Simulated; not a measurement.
# HoCCu3, RPBE with spin-orbit coupling: a self-consistent calculation at fixed positions

Program: an electronic-structure code (development build), plane waves with its own PAW datasets. The cell is a known structure type with other elements put in, then strained and with its atoms displaced. It was generated, and needn't be a real material.

## Input

Lengths are in Å, energies in eV and positions fractional. Keys for the starting density, mixing and convergence are left out.

```yaml
crystal:
  lattice:
    - [4.153309, -0.120915, 0.050011]
    - [-0.120915, 3.971173, -0.023706]
    - [0.050011, -0.023706, 4.229909]
  atoms:
    - { symbol: Ho, position: [0.982665, 0.933495, 0.006864], spin: 4, spin_axis: [0.9995, -0.0291, 0.01204] }
    - { symbol: C, position: [0.501302, 0.509543, 0.510761] }
    - { symbol: Cu, position: [0.002827, 0.538931, 0.461698], spin: 1, spin_axis: [0.9995, -0.0291, 0.01204] }
    - { symbol: Cu, position: [0.505256, 0.002851, 0.566701], spin: 1, spin_axis: [0.9995, -0.0291, 0.01204] }
    - { symbol: Cu, position: [0.512594, 0.465566, 0.043358], spin: 1, spin_axis: [0.9995, -0.0291, 0.01204] }
kpoints:
  mp_grid: { grid: [4, 5, 4], shift: [0.0, 0.5, 0.0] }
magnetization:
  noncollinear: true
  spin_orbit: true
scf:
  occupations: { method: fermi_dirac }
hamiltonian:
  pseudopotentials: { kind: paw_fr }
  xc: rpbe
basis:
  ecutwfc: 420
```

## Result

- Free energy: -31486.2440 eV per cell, -6297.2488 eV per atom (its zero depends on the PAW datasets)
- Energy extrapolated to zero smearing: -31486.1657 eV per cell
- Valence electrons: 82
- k-points at the start of the run: 80
- Spin: spinor wavefunctions
- Total spin moment of the cell: about (3.1, -1.2, 1.0) μB

Electrons near each atom are the smooth valence density's integral over a sphere (radii in Å: Ho 1.40, C 1.06, Cu 1.40). The spheres may overlap, only waves up to 11 Å⁻¹ are summed, and the values aren't ionic charges. The spin moments are the program's own, under a smooth weight round each atom that overlaps its neighbours', so an atom can show some of a neighbour's spin and they needn't add up to the total.

| Atom | Electrons | Spin moment (x, y, z), μB |
|---|---|---|
| Ho 1 | 19.07 | 2.90, -1.17, 0.94 |
| C 2 | 3.72 | 0.00, 0.00, 0.00 |
| Cu 3 | 18.84 | 0.01, -0.01, 0.00 |
| Cu 4 | 18.91 | 0.01, 0.00, 0.00 |
| Cu 5 | 18.82 | 0.01, -0.01, 0.00 |

Long-wave Fourier components of the smooth valence density, as its integral over the cell times exp(-iG·r), in electrons:

| h k l | d, Å | Re | Im |
|---|---|---|---|
| 0 0 1 | 4.229 | -1.82 | -2.15 |
| 1 0 0 | 4.147 | -3.19 | 3.34 |
| 0 1 0 | 3.966 | -3.68 | 6.81 |
| 1 0 1 | 2.996 | 1.04 | -3.87 |
| 1 -1 0 | 2.955 | 0.33 | -11.2 |
| 1 0 -1 | 2.927 | 0.69 | 8.54 |
| 0 1 -1 | 2.908 | 0.90 | -13.2 |
| 0 1 1 | 2.878 | 1.51 | 11.4 |
| 1 1 0 | 2.785 | -0.47 | 12.6 |
| 1 -1 1 | 2.450 | 43.5 | -10.6 |
| 1 -1 -1 | 2.395 | 46.8 | 1.43 |
| 1 1 1 | 2.335 | 44.7 | -2.40 |
| 1 1 -1 | 2.317 | 42.0 | 9.37 |
| 0 0 2 | 2.114 | 39.8 | -10.5 |

This state isn't known to be the ground state. An open f shell has many self-consistent states, and a run often ends in a higher one.
